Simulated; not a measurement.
# S2TlOs2, LDA with spin-orbit coupling: a self-consistent calculation at fixed positions

Program: an electronic-structure code (development build), plane waves with its own PAW datasets. The cell is a known structure type with other elements put in, then strained and with its atoms displaced. It was generated, and needn't be a real material.

## Input

Lengths are in Å, energies in eV and positions fractional. Keys for the starting density, mixing and convergence are left out.

```yaml
crystal:
  lattice:
    - [0.070418, 3.791576, -0.019879]
    - [3.85669, 0.070418, -0.096377]
    - [2.130443, 1.96542, -6.850819]
  atoms:
    - { symbol: S, position: [0.329973, 0.347132, 0.298554] }
    - { symbol: S, position: [0.661744, 0.680526, 0.691455] }
    - { symbol: Tl, position: [0.001639, 0.076504, 0.988127] }
    - { symbol: Os, position: [0.738071, 0.280991, 0.493217], spin: 2, spin_axis: [0.2864, 0.26421, -0.92096] }
    - { symbol: Os, position: [0.247488, 0.775289, 0.495004], spin: 2, spin_axis: [0.2864, 0.26421, -0.92096] }
kpoints:
  mp_grid: { grid: [5, 5, 3], shift: [0.5, 0.0, 0.5] }
magnetization:
  noncollinear: true
  spin_orbit: true
scf:
  occupations: { method: fermi_dirac }
hamiltonian:
  pseudopotentials: { kind: paw_fr }
  xc: lda
basis:
  ecutwfc: 420
```

## Result

- Free energy: -35212.1004 eV per cell, -7042.4201 eV per atom (its zero depends on the PAW datasets)
- Energy extrapolated to zero smearing: -35212.0570 eV per cell
- Valence electrons: 57
- k-points at the start of the run: 75
- Spin: spinor wavefunctions, with every site's spin moment under 0.01 μB

Electrons near each atom are the smooth valence density's integral over a sphere (radii in Å: S 1.32, Tl 1.40, Os 1.40). The spheres may overlap, only waves up to 11 Å⁻¹ are summed, and the values aren't ionic charges.

| Atom | Electrons |
|---|---|
| S 1 | 5.82 |
| S 2 | 5.78 |
| Tl 3 | 11.17 |
| Os 4 | 15.31 |
| Os 5 | 15.36 |

Long-wave Fourier components of the smooth valence density, as its integral over the cell times exp(-iG·r), in electrons:

| h k l | d, Å | Re | Im |
|---|---|---|---|
| 0 0 1 | 6.786 | -20.5 | -0.32 |
| 0 1 1 | 3.754 | 3.48 | -3.11 |
| 1 0 1 | 3.658 | 4.63 | 0.34 |
| 0 1 0 | 3.658 | 3.62 | -3.45 |
| 1 0 0 | 3.642 | 4.21 | -0.20 |
| 0 0 2 | 3.393 | 23.2 | 2.36 |
| 0 1 2 | 3.007 | 11.2 | -2.36 |
| 1 0 2 | 2.918 | 10.4 | 1.23 |
| 1 0 -1 | 2.892 | 11.6 | -0.58 |
| 0 1 -1 | 2.864 | 10.5 | -4.08 |
| 1 1 1 | 2.752 | -6.50 | -1.07 |
| 1 -1 0 | 2.653 | -6.07 | -0.35 |
| 1 1 2 | 2.588 | 20.2 | -2.83 |
| 1 1 0 | 2.514 | 17.8 | -4.47 |

This state isn't known to be the ground state.
